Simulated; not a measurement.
# SiSc, PBEsol: a self-consistent calculation at fixed positions

Program: an electronic-structure code (development build), plane waves with its own PAW datasets. The cell is a known structure type with other elements put in, then strained and with its atoms displaced. It was generated, and needn't be a real material.

## Input

Lengths are in Å, energies in eV and positions fractional. Keys for the starting density, mixing and convergence are left out.

```yaml
crystal:
  lattice:
    - [3.452488, -0.001743, 0.01879]
    - [-0.001743, 3.327458, -0.020553]
    - [0.01879, -0.020553, 3.523351]
  atoms:
    - { symbol: Si, position: [0.561858, 0.518045, 0.407645] }
    - { symbol: Sc, position: [0.012185, 0.041095, 0.982283] }
kpoints:
  mp_grid: { grid: [5, 5, 5], shift: [0.5, 0.5, 0.5] }
magnetization:
  spin_polarized: false
scf:
  occupations: { method: fermi_dirac }
  lower_state_search: "off"
hamiltonian:
  pseudopotentials: { kind: paw }
  xc: pbesol
basis:
  ecutwfc: 420
```

## Result

- Free energy: -2733.5550 eV per cell, -1366.7775 eV per atom (its zero depends on the PAW datasets)
- Energy extrapolated to zero smearing: -2733.5138 eV per cell
- Valence electrons: 15
- k-points at the start of the run: 63
- Spin: not polarised

Electrons near each atom are the smooth valence density's integral over a sphere (radii in Å: Si 1.40, Sc 1.40). The spheres may overlap, only waves up to 11 Å⁻¹ are summed, and the values aren't ionic charges.

| Atom | Electrons |
|---|---|
| Si 1 | 3.15 |
| Sc 2 | 9.54 |

Long-wave Fourier components of the smooth valence density, as its integral over the cell times exp(-iG·r), in electrons:

| h k l | d, Å | Re | Im |
|---|---|---|---|
| 0 0 1 | 3.523 | 5.80 | -0.14 |
| 1 0 0 | 3.452 | 5.61 | 0.09 |
| 0 1 0 | 3.327 | 5.18 | -1.60 |
| 1 0 1 | 2.479 | 5.73 | 0.27 |
| 1 0 -1 | 2.453 | 5.32 | -1.31 |
| 0 1 -1 | 2.434 | 5.14 | -2.14 |
| 0 1 1 | 2.405 | 5.35 | -0.56 |
| 1 -1 0 | 2.397 | 5.33 | 0.79 |
| 1 1 0 | 2.395 | 5.10 | -1.85 |
| 1 -1 1 | 1.997 | 3.93 | 1.19 |
| 1 1 -1 | 1.982 | 3.68 | -1.81 |
| 1 1 1 | 1.979 | 4.00 | -0.89 |
| 1 -1 -1 | 1.967 | 4.09 | 0.20 |
| 0 0 2 | 1.762 | 3.21 | 0.62 |

This state isn't known to be the ground state.
